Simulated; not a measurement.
# ReCl6Li2, a composed functional: a self-consistent calculation at fixed positions

Program: an electronic-structure code (development build), plane waves with its own PAW datasets. The cell is a known structure type with other elements put in, then strained and with its atoms displaced. It was generated, and needn't be a real material.

## Input

Lengths are in Å, energies in eV and positions fractional. Keys for the starting density, mixing and convergence are left out.

```yaml
crystal:
  lattice:
    - [-0.015988, 4.66104, 4.646777]
    - [4.63787, 0.004841, 4.625949]
    - [4.629301, 4.631643, 0.01341]
  atoms:
    - { symbol: Re, position: [0.980591, 0.023818, 0.962235] }
    - { symbol: Cl, position: [0.775011, 0.235211, 0.72057] }
    - { symbol: Cl, position: [0.791881, 0.239503, 0.232863] }
    - { symbol: Cl, position: [0.221652, 0.758099, 0.243204] }
    - { symbol: Cl, position: [0.248135, 0.793128, 0.762351] }
    - { symbol: Cl, position: [0.734107, 0.740275, 0.251924] }
    - { symbol: Cl, position: [0.261111, 0.239234, 0.734047] }
    - { symbol: Li, position: [0.713642, 0.786726, 0.755532] }
    - { symbol: Li, position: [0.255193, 0.271889, 0.244419] }
kpoints:
  mp_grid: { grid: [4, 4, 4], shift: [0.5, 0.5, 0.5] }
magnetization:
  spin_polarized: false
scf:
  occupations: { method: fermi_dirac }
  lower_state_search: "off"
hamiltonian:
  pseudopotentials: { kind: paw }
  xc: { exchange: { b88: 0.11, rpbe: 0.89 }, correlation: lyp }
basis:
  ecutwfc: 420
```

## Result

- Free energy: -17794.2349 eV per cell, -1977.1372 eV per atom (its zero depends on the PAW datasets)
- Energy extrapolated to zero smearing: -17794.1039 eV per cell
- Valence electrons: 63
- k-points at the start of the run: 32
- Spin: not polarised

Electrons near each atom are the smooth valence density's integral over a sphere (radii in Å: Re 1.40, Cl 1.28, Li 1.40). The spheres may overlap, only waves up to 11 Å⁻¹ are summed, and the values aren't ionic charges.

| Atom | Electrons |
|---|---|
| Re 1 | 14.35 |
| Cl 2 | 6.50 |
| Cl 3 | 6.32 |
| Cl 4 | 6.29 |
| Cl 5 | 6.59 |
| Cl 6 | 6.24 |
| Cl 7 | 6.32 |
| Li 8 | 2.14 |
| Li 9 | 2.13 |

Long-wave Fourier components of the smooth valence density, as its integral over the cell times exp(-iG·r), in electrons:

| h k l | d, Å | Re | Im |
|---|---|---|---|
| 1 0 0 | 5.381 | 13.9 | 1.15 |
| 1 1 1 | 5.357 | 13.4 | 2.04 |
| 0 1 0 | 5.349 | 14.9 | -1.91 |
| 0 0 1 | 5.336 | 11.5 | 2.55 |
| 1 0 1 | 4.644 | 17.1 | 1.75 |
| 0 1 1 | 4.641 | 17.9 | 5.23 |
| 1 1 0 | 4.630 | 17.3 | -2.81 |
| 1 -1 0 | 3.292 | 4.53 | 3.37 |
| 2 1 1 | 3.291 | 3.86 | -1.90 |
| 1 0 -1 | 3.280 | 4.47 | -0.13 |
| 1 2 1 | 3.275 | 5.08 | 1.70 |
| 1 1 2 | 3.274 | 4.06 | 4.37 |
| 0 1 -1 | 3.267 | 3.65 | -4.43 |
| 2 0 1 | 2.809 | 6.28 | 3.16 |

This state isn't known to be the ground state.
